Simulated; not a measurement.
# Cl3CsPb, PBEsol: a self-consistent calculation at fixed positions

Program: an electronic-structure code (development build), plane waves with its own PAW datasets. The cell matches entry 1530110 of the Crystallography Open Database, at 1.029 times its volume per atom.

## Input

Lengths are in Å, energies in eV and positions fractional. Keys for the starting density, mixing and convergence are left out.

```yaml
crystal:
  lattice:
    - [5.658973, 0.0, 0.0]
    - [0.0, 5.658973, 0.0]
    - [0.0, 0.0, 5.658973]
  atoms:
    - { symbol: Cl, position: [0.0, 0.5, 0.5] }
    - { symbol: Cl, position: [0.5, 0.0, 0.5] }
    - { symbol: Cl, position: [0.5, 0.5, 0.0] }
    - { symbol: Cs, position: [0.0, 0.0, 0.0] }
    - { symbol: Pb, position: [0.5, 0.5, 0.5] }
kpoints:
  mp_grid: { grid: [3, 3, 3], shift: [0.0, 0.0, 0.0] }
magnetization:
  spin_polarized: false
scf:
  occupations: { method: methfessel_paxton, width: 0.0216 }
  lower_state_search: "off"
hamiltonian:
  pseudopotentials: { kind: paw }
  xc: pbesol
basis:
  ecutwfc: 420
```

## Result

- Free energy: -20530.7109 eV per cell, -4106.1422 eV per atom (its zero depends on the PAW datasets)
- Energy extrapolated to zero smearing: -20530.7109 eV per cell
- Valence electrons: 44
- k-points at the start of the run: 4
- Spin: not polarised

Electrons near each atom are the smooth valence density's integral over a sphere (radii in Å: Cl 1.28, Cs 1.40, Pb 1.40). The spheres may overlap, only waves up to 11 Å⁻¹ are summed, and the values aren't ionic charges.

| Atom | Electrons |
|---|---|
| Cl 1 | 6.17 |
| Cl 2 | 6.17 |
| Cl 3 | 6.17 |
| Cs 4 | 6.67 |
| Pb 5 | 11.84 |

Long-wave Fourier components of the smooth valence density, as its integral over the cell times exp(-iG·r), in electrons:

| h k l | d, Å | Re | Im |
|---|---|---|---|
| 0 0 1 | 5.659 | -10.8 | 0.00 |
| 0 1 0 | 5.659 | -10.8 | 0.00 |
| 1 0 0 | 5.659 | -10.8 | 0.00 |
| 0 1 1 | 4.002 | 9.20 | 0.00 |
| 0 1 -1 | 4.002 | 9.20 | 0.00 |
| 1 0 1 | 4.002 | 9.20 | 0.00 |
| 1 0 -1 | 4.002 | 9.20 | 0.00 |
| 1 1 0 | 4.002 | 9.20 | 0.00 |
| 1 -1 0 | 4.002 | 9.20 | 0.00 |
| 1 1 1 | 3.267 | 7.27 | 0.00 |
| 1 1 -1 | 3.267 | 7.27 | 0.00 |
| 1 -1 1 | 3.267 | 7.27 | 0.00 |
| 1 -1 -1 | 3.267 | 7.27 | 0.00 |
| 0 0 2 | 2.829 | 19.3 | 0.00 |

This state isn't known to be the ground state.
